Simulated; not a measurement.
# PbGeS4Li2, r2SCAN: a self-consistent calculation at fixed positions

Program: an electronic-structure code (development build), plane waves with its own PAW datasets. The cell is a crystal's, with a point defect. It was generated, and needn't be a real material.

## Input

Lengths are in Å, energies in eV and positions fractional. Keys for the starting density, mixing and convergence are left out.

```yaml
crystal:
  lattice:
    - [-3.225984, 3.361566, 4.011694]
    - [3.25292, -3.363124, 4.035643]
    - [3.200643, 3.337783, -4.013004]
  atoms:
    - { symbol: Pb, position: [0.994114, 0.994377, 0.0236] }
    - { symbol: Ge, position: [0.498194, 0.502598, 0.978905] }
    - { symbol: S, position: [0.480786, 0.48133, 0.603942] }
    - { symbol: S, position: [0.531533, 0.149128, 0.003333] }
    - { symbol: S, position: [0.880357, 0.878269, 0.409717] }
    - { symbol: Li, position: [0.154602, 0.550127, 0.032208] }
    - { symbol: Li, position: [0.744349, 0.267558, 0.518473] }
    - { symbol: S, position: [0.220134, 0.725222, 0.482574] }
kpoints:
  mp_grid: { grid: [4, 4, 4], shift: [0.5, 0.0, 0.0] }
magnetization:
  spin_polarized: false
scf:
  occupations: { method: fermi_dirac }
  lower_state_search: "off"
hamiltonian:
  pseudopotentials: { kind: paw }
  xc: r2scan
basis:
  ecutwfc: 500
```

## Result

- Free energy: -20259.0177 eV per cell, -2532.3772 eV per atom (its zero depends on the PAW datasets)
- Energy extrapolated to zero smearing: -20259.0019 eV per cell
- Valence electrons: 58
- k-points at the start of the run: 32
- Spin: not polarised

Electrons near each atom are the smooth valence density's integral over a sphere (radii in Å: Pb 1.40, Ge 1.40, S 1.32, Li 1.40). The spheres may overlap, only waves up to 11 Å⁻¹ are summed, and the values aren't ionic charges.

| Atom | Electrons |
|---|---|
| Pb 1 | 11.79 |
| Ge 2 | 13.15 |
| S 3 | 5.40 |
| S 4 | 5.28 |
| S 5 | 5.28 |
| Li 6 | 2.90 |
| Li 7 | 2.68 |
| S 8 | 5.17 |

Long-wave Fourier components of the smooth valence density, as its integral over the cell times exp(-iG·r), in electrons:

| h k l | d, Å | Re | Im |
|---|---|---|---|
| 0 1 -1 | 5.149 | -1.69 | 0.38 |
| 1 0 0 | 5.148 | -4.86 | -0.42 |
| 0 1 0 | 5.051 | -2.99 | 2.35 |
| 1 0 -1 | 5.018 | -5.31 | 7.05 |
| 1 -1 0 | 4.666 | 19.1 | -1.64 |
| 0 0 1 | 4.630 | 14.8 | -0.62 |
| 1 1 -1 | 4.024 | 7.24 | -1.04 |
| 1 -1 1 | 3.350 | 14.6 | 0.95 |
| 1 -1 -1 | 3.227 | 13.9 | -1.02 |
| 0 2 -1 | 3.055 | 19.1 | -7.37 |
| 1 1 0 | 3.044 | 22.7 | 8.96 |
| 2 0 -1 | 3.039 | 20.1 | -5.14 |
| 1 1 -2 | 3.030 | 20.8 | 8.17 |
| 1 -2 1 | 2.800 | -1.60 | -8.34 |

This state isn't known to be the ground state.
